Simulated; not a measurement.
# Th8Te4N8, PBE: a self-consistent calculation at fixed positions

Program: an electronic-structure code (development build), plane waves with its own PAW datasets. The cell is disordered. It was generated, and needn't be a real material.

## Input

Lengths are in Å, energies in eV and positions fractional. Keys for the starting density, mixing and convergence are left out.

```yaml
crystal:
  lattice:
    - [6.44763, -0.476053, -0.847499]
    - [-0.836738, 8.734183, -0.339283]
    - [0.061304, -0.085924, 8.791879]
  atoms:
    - { symbol: Th, position: [0.163044, 0.985543, 0.959358] }
    - { symbol: Th, position: [0.803262, 0.342732, 0.95391] }
    - { symbol: Th, position: [0.242561, 0.196837, 0.321354] }
    - { symbol: Th, position: [0.787706, 0.358055, 0.377291] }
    - { symbol: Th, position: [0.674945, 0.760419, 0.680993] }
    - { symbol: Th, position: [0.697838, 0.992023, 0.140169] }
    - { symbol: Th, position: [0.301597, 0.29731, 0.723272] }
    - { symbol: Th, position: [0.180521, 0.880701, 0.563474] }
    - { symbol: Te, position: [0.699404, 0.695727, 0.327491] }
    - { symbol: Te, position: [0.991476, 0.676873, 0.108762] }
    - { symbol: Te, position: [0.390132, 0.423522, 0.073474] }
    - { symbol: Te, position: [0.362751, 0.685184, 0.922931] }
    - { symbol: "N", position: [0.489236, 0.489583, 0.510019] }
    - { symbol: "N", position: [0.072005, 0.521862, 0.791795] }
    - { symbol: "N", position: [0.497921, 0.02945, 0.783515] }
    - { symbol: "N", position: [0.214056, 0.88144, 0.254537] }
    - { symbol: "N", position: [0.39391, 0.747067, 0.186348] }
    - { symbol: "N", position: [0.100591, 0.610823, 0.377192] }
    - { symbol: "N", position: [0.895334, 0.058764, 0.717835] }
    - { symbol: "N", position: [0.906054, 0.099564, 0.506233] }
kpoints:
  mp_grid: { grid: [3, 2, 2], shift: [0.0, 0.5, 0.0] }
magnetization:
  spin_polarized: false
scf:
  occupations: { method: cold, width: 0.0461 }
  lower_state_search: "off"
hamiltonian:
  pseudopotentials: { kind: paw }
  xc: pbe
basis:
  ecutwfc: 420
```

## Result

- Free energy: -136850.6502 eV per cell, -6842.5325 eV per atom (its zero depends on the PAW datasets)
- Energy extrapolated to zero smearing: -136850.6490 eV per cell
- Valence electrons: 200
- k-points at the start of the run: 6
- Spin: not polarised

Electrons near each atom are the smooth valence density's integral over a sphere (radii in Å: Th 1.40, Te 1.40, N 1.02). The spheres may overlap, only waves up to 11 Å⁻¹ are summed, and the values aren't ionic charges.

| Atom | Electrons |
|---|---|
| Th 1 | 8.55 |
| Th 2 | 8.47 |
| Th 3 | 8.52 |
| Th 4 | 8.46 |
| Th 5 | 8.44 |
| Th 6 | 8.49 |
| Th 7 | 8.45 |
| Th 8 | 8.45 |
| Te 9 | 14.16 |
| Te 10 | 14.09 |
| Te 11 | 14.22 |
| Te 12 | 14.20 |
| N 13 | 4.46 |
| N 14 | 4.50 |
| N 15 | 4.45 |
| N 16 | 4.54 |
| N 17 | 4.56 |
| N 18 | 4.42 |
| N 19 | 4.43 |
| N 20 | 4.43 |

Long-wave Fourier components of the smooth valence density, as its integral over the cell times exp(-iG·r), in electrons:

| h k l | d, Å | Re | Im |
|---|---|---|---|
| 0 0 1 | 8.705 | 19.9 | -15.6 |
| 0 1 0 | 8.644 | -10.3 | 22.6 |
| 1 0 0 | 6.378 | -2.55 | -12.2 |
| 0 1 -1 | 6.361 | -19.3 | -3.44 |
| 0 1 1 | 5.929 | 0.18 | 16.4 |
| 1 -1 0 | 5.606 | 12.2 | -1.16 |
| 1 0 -1 | 5.503 | -16.7 | -11.5 |
| 1 -1 -1 | 4.872 | -1.18 | 8.51 |
| 1 0 1 | 4.848 | 3.65 | -19.0 |
| 1 1 0 | 4.761 | 8.85 | -0.18 |
| 1 -1 1 | 4.568 | -27.8 | 0.84 |
| 1 1 -1 | 4.442 | 7.48 | 10.3 |
| 0 0 2 | 4.352 | 0.03 | 1.48 |
| 0 2 0 | 4.322 | -11.8 | -3.81 |

This state isn't known to be the ground state.
